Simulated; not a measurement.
# Au2Sb2Rb4, a composed functional: a self-consistent calculation at fixed positions

Program: an electronic-structure code (development build), plane waves with its own PAW datasets. The cell is a known structure type with other elements put in, at an estimated volume. It was generated, and needn't be a real material.

## Input

Lengths are in Å, energies in eV and positions fractional. Keys for the starting density, mixing and convergence are left out.

```yaml
crystal:
  lattice:
    - [5.225532, 3.948381, 0.0]
    - [5.225532, -3.948381, 0.0]
    - [0.0, 0.0, -6.586508]
  atoms:
    - { symbol: Au, position: [0.5, 0.5, 0.0] }
    - { symbol: Au, position: [0.5, 0.5, 0.5] }
    - { symbol: Sb, position: [0.25211, 0.74789, 0.75] }
    - { symbol: Sb, position: [0.74789, 0.25211, 0.25] }
    - { symbol: Rb, position: [0.68271, 0.97299, 0.75] }
    - { symbol: Rb, position: [0.31729, 0.02701, 0.25] }
    - { symbol: Rb, position: [0.97299, 0.68271, 0.25] }
    - { symbol: Rb, position: [0.02701, 0.31729, 0.75] }
kpoints:
  mp_grid: { grid: [2, 2, 2], shift: [0, 0, 0] }
magnetization:
  spin_polarized: false
scf:
  occupations: { method: cold, width: 0.2776 }
hamiltonian:
  pseudopotentials: { kind: paw }
  xc:
    exchange: pbe
    correlation: pbe
    exx: { coeff: 0.41, omega: 0.198 }
basis:
  ecutwfc: 420
```

## Result

The hybrid ran on the mesh above. Its free energy and density were then corrected to a 3×3×3 mesh, by adding the change that a PBE run showed between the two meshes.

- Free energy: -52381.1981 eV per cell, -6547.6498 eV per atom (its zero depends on the PAW datasets)
- Valence electrons: 104
- k-points at the start of the run: 6
- Spin: not polarised

Electrons near each atom are the smooth valence density's integral over a sphere (radii in Å: Au 1.40, Sb 1.40, Rb 1.40). The spheres may overlap, only waves up to 11 Å⁻¹ are summed, and the values aren't ionic charges.

| Atom | Electrons |
|---|---|
| Au 1 | 17.97 |
| Au 2 | 17.97 |
| Sb 3 | 13.32 |
| Sb 4 | 13.32 |
| Rb 5 | 7.48 |
| Rb 6 | 7.48 |
| Rb 7 | 7.48 |
| Rb 8 | 7.48 |

Long-wave Fourier components of the smooth valence density, as its integral over the cell times exp(-iG·r), in electrons:

| h k l | d, Å | Re | Im |
|---|---|---|---|
| 1 0 0 | 6.301 | -25.9 | 0.00 |
| 0 1 0 | 6.301 | -25.9 | 0.00 |
| 1 1 0 | 5.226 | 42.5 | 0.00 |
| 0 1 1 | 4.553 | -14.5 | 0.00 |
| 0 1 -1 | 4.553 | 14.5 | 0.00 |
| 1 0 1 | 4.553 | 14.5 | 0.00 |
| 1 0 -1 | 4.553 | -14.5 | 0.00 |
| 1 -1 0 | 3.948 | 1.07 | 0.00 |
| 1 -1 1 | 3.386 | -18.9 | 0.00 |
| 1 -1 -1 | 3.386 | 18.9 | 0.00 |
| 0 0 2 | 3.293 | -12.5 | 0.00 |
| 2 1 0 | 3.187 | -35.8 | 0.00 |
| 1 2 0 | 3.187 | -35.8 | 0.00 |
| 2 0 0 | 3.150 | 8.58 | 0.00 |

This state isn't known to be the ground state.
